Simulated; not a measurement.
# P2Rb2Mn2, a composed functional: a self-consistent calculation at fixed positions

Program: an electronic-structure code (development build), plane waves with its own PAW datasets. The cell is a known structure type with other elements put in, then strained and with its atoms displaced. It was generated, and needn't be a real material.

## Input

Lengths are in Å, energies in eV and positions fractional. Keys for the starting density, mixing and convergence are left out.

```yaml
crystal:
  lattice:
    - [4.273236, -0.013107, 0.027472]
    - [-0.013107, 4.281099, 0.015268]
    - [0.056081, 0.031167, 8.606725]
  atoms:
    - { symbol: P, position: [0.016487, 0.508286, 0.161936] }
    - { symbol: P, position: [0.501496, 0.990887, 0.852578] }
    - { symbol: Rb, position: [0.977873, 0.47417, 0.642754] }
    - { symbol: Rb, position: [0.511949, 0.99678, 0.336008] }
    - { symbol: Mn, position: [0.998281, 0.993936, 0.998956], spin: 4.5 }
    - { symbol: Mn, position: [0.514074, 0.495251, 0.999924], spin: -4.5 }
kpoints:
  mp_grid: { grid: [4, 4, 2], shift: [0, 0, 0] }
magnetization:
  spin_polarized: true
scf:
  occupations: { method: fermi_dirac }
hamiltonian:
  pseudopotentials: { kind: paw }
  xc: { preset: r2scan0, exx: 0.257 }
basis:
  ecutwfc: 500
```

## Result

- Free energy: -15882.8917 eV per cell, -2647.1486 eV per atom (its zero depends on the PAW datasets)
- Energy extrapolated to zero smearing: -15882.8917 eV per cell
- Valence electrons: 58
- k-points at the start of the run: 20
- Spin: collinear
- Total spin moment of the cell: about 0.0 μB

Electrons near each atom are the smooth valence density's integral over a sphere (radii in Å: P 1.39, Rb 1.40, Mn 1.40). The spheres may overlap, only waves up to 11 Å⁻¹ are summed, and the values aren't ionic charges. The spin moments are the program's own, from other spheres that don't overlap.

| Atom | Electrons | Spin moment, μB |
|---|---|---|
| P 1 | 4.62 | 0.00 |
| P 2 | 4.68 | 0.00 |
| Rb 3 | 7.47 | 0.00 |
| Rb 4 | 7.49 | 0.00 |
| Mn 5 | 14.13 | 4.25 |
| Mn 6 | 14.13 | -4.25 |

Long-wave Fourier components of the smooth valence density, as the integral over the cell of the density times exp(-iG·r), in electrons:

| h k l | d, Å | Re | Im |
|---|---|---|---|
| 0 0 1 | 8.606 | 24.6 | -0.76 |
| 0 0 2 | 4.303 | 17.7 | -0.14 |
| 0 1 0 | 4.281 | 0.08 | -0.37 |
| 1 0 0 | 4.273 | -0.01 | 2.16 |
| 1 0 1 | 3.847 | -1.26 | 4.40 |
| 0 1 1 | 3.844 | 1.53 | -3.14 |
| 0 1 -1 | 3.822 | -0.01 | 4.66 |
| 1 0 -1 | 3.808 | -0.23 | -3.69 |
| 1 0 2 | 3.052 | 0.88 | -10.4 |
| 0 1 2 | 3.046 | -1.51 | 11.6 |
| 1 -1 0 | 3.034 | 8.41 | -0.78 |
| 0 1 -2 | 3.024 | 0.00 | -11.2 |
| 1 1 0 | 3.015 | 8.69 | -0.91 |
| 1 0 -2 | 3.013 | 0.69 | 11.8 |

This state isn't known to be the ground state.
